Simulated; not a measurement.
# Y2Ir4, a composed functional: a self-consistent calculation at fixed positions

Program: an electronic-structure code (development build), plane waves with its own PAW datasets. The cell is a known structure type with other elements put in, then strained and with its atoms displaced. It was generated, and needn't be a real material.

## Input

Lengths are in Å, energies in eV and positions fractional. Keys for the starting density, mixing and convergence are left out.

```yaml
crystal:
  lattice:
    - [0.046692, 3.625592, 3.663091]
    - [3.954044, -0.003802, 3.713585]
    - [3.981267, 3.703309, -0.031026]
  atoms:
    - { symbol: "Y", position: [0.011392, 0.972802, 0.024297] }
    - { symbol: "Y", position: [0.275343, 0.254579, 0.260653] }
    - { symbol: Ir, position: [0.622706, 0.640629, 0.631337] }
    - { symbol: Ir, position: [0.127774, 0.64626, 0.628874] }
    - { symbol: Ir, position: [0.639534, 0.595508, 0.121349] }
    - { symbol: Ir, position: [0.607545, 0.127822, 0.619346] }
kpoints:
  mp_grid: { grid: [4, 4, 4], shift: [0.5, 0.0, 0.0] }
magnetization:
  spin_polarized: false
scf:
  occupations: { method: fermi_dirac }
  lower_state_search: "off"
hamiltonian:
  pseudopotentials: { kind: paw }
  xc: { exchange: r2scan, correlation: pbesol }
basis:
  ecutwfc: 500
```

## Result

- Free energy: -55585.3712 eV per cell, -9264.2285 eV per atom (its zero depends on the PAW datasets)
- Energy extrapolated to zero smearing: -55585.3199 eV per cell
- Valence electrons: 90
- k-points at the start of the run: 32
- Spin: not polarised

Electrons near each atom are the smooth valence density's integral over a sphere (radii in Å: Y 1.40, Ir 1.40). The spheres may overlap, only waves up to 11 Å⁻¹ are summed, and the values aren't ionic charges.

| Atom | Electrons |
|---|---|
| Y 1 | 8.97 |
| Y 2 | 9.02 |
| Ir 3 | 16.26 |
| Ir 4 | 16.23 |
| Ir 5 | 16.24 |
| Ir 6 | 16.24 |

Long-wave Fourier components of the smooth valence density, as its integral over the cell times exp(-iG·r), in electrons:

| h k l | d, Å | Re | Im |
|---|---|---|---|
| 0 0 1 | 4.402 | -11.3 | 10.5 |
| 0 1 0 | 4.361 | -10.9 | 12.4 |
| 1 1 1 | 4.349 | -7.25 | -13.4 |
| 1 0 0 | 4.280 | -12.6 | 10.0 |
| 0 1 1 | 3.944 | -6.43 | 0.81 |
| 1 1 0 | 3.703 | 0.90 | 1.76 |
| 1 0 1 | 3.665 | 2.72 | 0.10 |
| 1 1 2 | 2.711 | 8.62 | -2.55 |
| 1 2 1 | 2.707 | 8.26 | 0.18 |
| 1 0 -1 | 2.692 | 8.94 | 2.04 |
| 1 -1 0 | 2.659 | 8.40 | -5.27 |
| 0 1 -1 | 2.634 | 8.51 | -0.82 |
| 2 1 1 | 2.577 | 7.97 | 2.50 |
| 0 1 2 | 2.362 | 15.7 | 12.7 |

This state isn't known to be the ground state.
